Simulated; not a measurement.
# Sr2CuO2Cl2, a composed functional: a self-consistent calculation at fixed positions

Program: an electronic-structure code (development build), plane waves with its own PAW datasets. The cell is a slab in vacuum. It was generated, and needn't be a real material.

## Input

Lengths are in Å, energies in eV and positions fractional. Keys for the starting density, mixing and convergence are left out.

```yaml
crystal:
  lattice:
    - [8.196031, 0.0, 0.0]
    - [0.89669, -3.812699, 0.0]
    - [0.0, 0.0, 11.434285]
  atoms:
    - { symbol: Sr, position: [0.27381, 0.298577, 0.104299] }
    - { symbol: Sr, position: [0.861321, 0.588284, 0.186144] }
    - { symbol: Cu, position: [0.090544, 0.05007, 0.298496], spin: -1.0 }
    - { symbol: O, position: [0.072946, 0.995681, 0.123244] }
    - { symbol: O, position: [0.092661, 0.475771, 0.31076] }
    - { symbol: Cl, position: [0.626202, 0.239536, 0.019705] }
    - { symbol: Cl, position: [0.432243, 0.785146, 0.260942] }
kpoints:
  mp_grid: { grid: [3, 5, 1], shift: [0.0, 0.5, 0.0] }
magnetization:
  spin_polarized: true
scf:
  occupations: { method: gaussian, width: 0.0139 }
  lower_state_search: "off"
hamiltonian:
  pseudopotentials: { kind: paw }
  xc: { exchange: rpbe, correlation: lda }
basis:
  ecutwfc: 420
```

## Result

- Free energy: -17214.5537 eV per cell, -2459.2220 eV per atom (its zero depends on the PAW datasets)
- Valence electrons: 65
- Spin: collinear
- Total spin moment of the cell: about -1.0 μB

Electrons near each atom are the smooth valence density's integral over a sphere (radii in Å: Sr 1.40, Cu 1.40, O 0.95, Cl 1.28). The spheres may overlap, only waves up to 11 Å⁻¹ are summed, and the values aren't ionic charges. The spin moments are the program's own, from other spheres that don't overlap.

| Atom | Electrons | Spin moment, μB |
|---|---|---|
| Sr 1 | 8.11 | 0.00 |
| Sr 2 | 8.06 | 0.00 |
| Cu 3 | 19.12 | -0.43 |
| O 4 | 5.64 | -0.22 |
| O 5 | 5.73 | -0.20 |
| Cl 6 | 6.23 | 0.00 |
| Cl 7 | 6.26 | -0.01 |

Long-wave Fourier components of the smooth valence density, as the integral over the cell of the density times exp(-iG·r), in electrons:

| h k l | d, Å | Re | Im |
|---|---|---|---|
| 0 0 1 | 11.434 | 13.6 | -49.0 |
| 1 0 0 | 7.978 | 19.1 | -15.5 |
| 1 0 1 | 6.543 | -20.7 | -17.1 |
| 1 0 -1 | 6.543 | 9.83 | 23.3 |
| 0 0 2 | 5.717 | -21.6 | -5.39 |
| 1 0 2 | 4.647 | -13.6 | 14.5 |
| 1 0 -2 | 4.647 | -20.0 | 5.98 |
| 2 0 0 | 3.989 | 8.60 | -17.0 |
| 0 1 0 | 3.813 | 9.64 | -8.24 |
| 0 0 3 | 3.811 | 11.0 | 7.37 |
| 1 1 0 | 3.795 | 3.25 | -12.5 |
| 2 0 1 | 3.767 | -17.1 | -7.58 |
| 2 0 -1 | 3.767 | 6.03 | 11.0 |
| 0 1 1 | 3.617 | -3.80 | -14.5 |

This state isn't known to be the ground state.
